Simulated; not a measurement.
# TeCe2F2, PBE: a self-consistent calculation at fixed positions

Program: an electronic-structure code (development build), plane waves with its own PAW datasets. The cell is a known structure type with other elements put in, then strained and with its atoms displaced. It was generated, and needn't be a real material.

## Input

Lengths are in Å, energies in eV and positions fractional. Keys for the starting density, mixing and convergence are left out.

```yaml
crystal:
  lattice:
    - [0.008992, 4.241285, -0.005283]
    - [4.236179, 0.008992, 0.011563]
    - [2.104247, 2.133517, -6.68025]
  atoms:
    - { symbol: Te, position: [0.997707, 0.000245, 0.99732] }
    - { symbol: Ce, position: [0.334035, 0.335389, 0.317178] }
    - { symbol: Ce, position: [0.66001, 0.660787, 0.678516] }
    - { symbol: F, position: [0.245545, 0.753519, 0.499124] }
    - { symbol: F, position: [0.741539, 0.24551, 0.512317] }
kpoints:
  mp_grid: { grid: [5, 5, 3], shift: [0.0, 0.0, 0.0] }
magnetization:
  spin_polarized: false
scf:
  occupations: { method: fermi_dirac }
  lower_state_search: "off"
hamiltonian:
  pseudopotentials: { kind: paw }
  xc: pbe
basis:
  ecutwfc: 420
```

## Result

- Free energy: -21753.8193 eV per cell, -4350.7639 eV per atom (its zero depends on the PAW datasets)
- Energy extrapolated to zero smearing: -21753.4837 eV per cell
- Valence electrons: 54
- k-points at the start of the run: 38
- Spin: not polarised

Electrons near each atom are the smooth valence density's integral over a sphere (radii in Å: Te 1.40, Ce 1.40, F 0.96). The spheres may overlap, only waves up to 11 Å⁻¹ are summed, and the values aren't ionic charges.

| Atom | Electrons |
|---|---|
| Te 1 | 14.07 |
| Ce 2 | 9.35 |
| Ce 3 | 9.36 |
| F 4 | 6.75 |
| F 5 | 6.75 |

Long-wave Fourier components of the smooth valence density, as its integral over the cell times exp(-iG·r), in electrons:

| h k l | d, Å | Re | Im |
|---|---|---|---|
| 0 0 1 | 6.683 | -7.04 | 0.60 |
| 1 0 1 | 4.046 | 3.79 | 0.10 |
| 0 1 0 | 4.045 | 4.91 | -0.09 |
| 1 0 0 | 4.040 | 4.48 | 0.05 |
| 0 1 1 | 4.032 | 4.36 | -0.04 |
| 0 0 2 | 3.342 | 14.7 | -0.65 |
| 0 1 -1 | 3.079 | 18.4 | -0.22 |
| 1 0 2 | 3.076 | 19.9 | 0.88 |
| 1 0 -1 | 3.068 | 19.7 | 0.07 |
| 0 1 2 | 3.062 | 18.4 | 0.73 |
| 1 1 1 | 3.004 | 7.93 | 0.61 |
| 1 -1 0 | 2.991 | 7.88 | -0.19 |
| 1 1 0 | 2.742 | 15.2 | 0.45 |
| 1 1 2 | 2.737 | 15.8 | -0.08 |

This state isn't known to be the ground state.
